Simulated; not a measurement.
# Y2O2Cl2, a composed functional: a self-consistent calculation at fixed positions

Program: an electronic-structure code (development build), plane waves with its own PAW datasets. The cell is strained, with displaced atoms. It was generated, and needn't be a real material.

## Input

Lengths are in Å, energies in eV and positions fractional. Keys for the starting density, mixing and convergence are left out.

```yaml
crystal:
  lattice:
    - [3.999902, -0.042369, -0.096107]
    - [-0.042369, 4.015759, 0.074968]
    - [-0.162444, 0.126714, 6.361673]
  atoms:
    - { symbol: "Y", position: [0.035746, 0.565625, 0.203609] }
    - { symbol: "Y", position: [0.458949, 0.988656, 0.785685] }
    - { symbol: O, position: [0.98017, 0.995136, 0.996018] }
    - { symbol: O, position: [0.500394, 0.460035, 0.992118] }
    - { symbol: Cl, position: [0.00121, 0.538041, 0.641011] }
    - { symbol: Cl, position: [0.471989, 0.928265, 0.370083] }
kpoints:
  mp_grid: { grid: [5, 5, 3], shift: [0.0, 0.0, 0.0] }
magnetization:
  spin_polarized: false
scf:
  occupations: { method: fermi_dirac }
  lower_state_search: "off"
hamiltonian:
  pseudopotentials: { kind: paw }
  xc: { exchange: { slater: 0.64, pbe: 0.36 }, correlation: lyp }
basis:
  ecutwfc: 420
```

## Result

- Free energy: -10722.5226 eV per cell, -1787.0871 eV per atom (its zero depends on the PAW datasets)
- Energy extrapolated to zero smearing: -10722.5226 eV per cell
- Valence electrons: 48
- k-points at the start of the run: 38
- Spin: not polarised

Electrons near each atom are the smooth valence density's integral over a sphere (radii in Å: Y 1.40, O 0.95, Cl 1.28). The spheres may overlap, only waves up to 11 Å⁻¹ are summed, and the values aren't ionic charges.

| Atom | Electrons |
|---|---|
| Y 1 | 8.95 |
| Y 2 | 8.84 |
| O 3 | 5.63 |
| O 4 | 5.60 |
| Cl 5 | 6.28 |
| Cl 6 | 6.34 |

Long-wave Fourier components of the smooth valence density, as the integral over the cell of the density times exp(-iG·r), in electrons:

| h k l | d, Å | Re | Im |
|---|---|---|---|
| 0 0 1 | 6.353 | 8.26 | 0.86 |
| 0 1 0 | 4.013 | 0.33 | 5.39 |
| 1 0 0 | 3.996 | 0.09 | -3.53 |
| 1 0 -1 | 3.459 | 0.85 | 5.70 |
| 0 1 1 | 3.452 | 2.43 | 2.98 |
| 0 1 -1 | 3.336 | -2.54 | -7.19 |
| 1 0 1 | 3.310 | 0.20 | -4.64 |
| 0 0 2 | 3.176 | -1.11 | 0.11 |
| 1 -1 0 | 2.860 | -7.52 | -2.41 |
| 1 1 0 | 2.804 | -5.65 | 1.97 |
| 1 -1 -1 | 2.670 | 8.60 | -1.32 |
| 1 1 -1 | 2.573 | 7.10 | 3.56 |
| 1 1 1 | 2.558 | 11.3 | 1.94 |
| 1 -1 1 | 2.549 | 10.3 | -1.06 |

This state isn't known to be the ground state.
